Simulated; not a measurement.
# Cs4Y2Se3S, r2SCAN: a self-consistent calculation at fixed positions

Program: an electronic-structure code (development build), plane waves with its own PAW datasets. The cell is a crystal's, with a point defect. It was generated, and needn't be a real material.

## Input

Lengths are in Å, energies in eV and positions fractional. Keys for the starting density, mixing and convergence are left out.

```yaml
crystal:
  lattice:
    - [0.095135, 0.074365, 6.989092]
    - [7.314714, -3.763629, 3.553465]
    - [7.373401, 4.055181, -3.352919]
  atoms:
    - { symbol: Cs, position: [0.309, 0.01509, 0.675454] }
    - { symbol: Cs, position: [0.664665, 0.973995, 0.291489] }
    - { symbol: Cs, position: [0.129845, 0.724876, 0.008981] }
    - { symbol: Cs, position: [0.827904, 0.300602, 0.998714] }
    - { symbol: "Y", position: [0.225573, 0.508662, 0.483731] }
    - { symbol: "Y", position: [0.725755, 0.526502, 0.472105] }
    - { symbol: Se, position: [0.318527, 0.784841, 0.401648] }
    - { symbol: Se, position: [0.674815, 0.220284, 0.582628] }
    - { symbol: Se, position: [0.164653, 0.45031, 0.754447] }
    - { symbol: S, position: [0.766219, 0.573788, 0.213257] }
kpoints:
  mp_grid: { grid: [4, 3, 3], shift: [0.0, 0.5, 0.5] }
magnetization:
  spin_polarized: false
scf:
  occupations: { method: fermi_dirac }
  lower_state_search: "off"
hamiltonian:
  pseudopotentials: { kind: paw }
  xc: r2scan
total_charge: 2
basis:
  ecutwfc: 500
```

## Result

- Free energy: -47831.5093 eV per cell, -4783.1509 eV per atom (its zero depends on the PAW datasets)
- Energy extrapolated to zero smearing: -47831.5093 eV per cell
- Valence electrons: 110
- k-points at the start of the run: 19
- Spin: not polarised

Electrons near each atom are the smooth valence density's integral over a sphere (radii in Å: Cs 1.40, Y 1.40, Se 1.40, S 1.32). The spheres may overlap, only waves up to 11 Å⁻¹ are summed, and the values aren't ionic charges.

| Atom | Electrons |
|---|---|
| Cs 1 | 6.65 |
| Cs 2 | 6.65 |
| Cs 3 | 6.66 |
| Cs 4 | 6.65 |
| Y 5 | 8.89 |
| Y 6 | 9.06 |
| Se 7 | 15.18 |
| Se 8 | 15.06 |
| Se 9 | 15.10 |
| S 10 | 5.37 |

Long-wave Fourier components of the smooth valence density, as its integral over the cell times exp(-iG·r), in electrons:

| h k l | d, Å | Re | Im |
|---|---|---|---|
| 0 1 1 | 7.338 | 28.6 | -8.41 |
| 0 0 1 | 7.063 | -32.6 | 5.13 |
| 0 1 0 | 6.838 | -20.5 | 0.42 |
| 1 1 0 | 6.374 | 10.0 | 4.94 |
| 1 0 -1 | 6.244 | 5.96 | -5.46 |
| 1 0 0 | 5.283 | -2.96 | -7.04 |
| 1 1 -1 | 5.178 | 4.83 | 8.18 |
| 1 1 1 | 4.385 | -22.8 | -7.38 |
| 1 0 -2 | 4.242 | -19.4 | 9.35 |
| 0 1 2 | 4.232 | -27.8 | -2.51 |
| 1 2 0 | 4.219 | 22.0 | -4.14 |
| 1 -1 -1 | 4.197 | 18.2 | 1.93 |
| 0 2 1 | 4.087 | -7.56 | 10.6 |
| 1 2 1 | 4.058 | 0.26 | 11.1 |

This state isn't known to be the ground state.
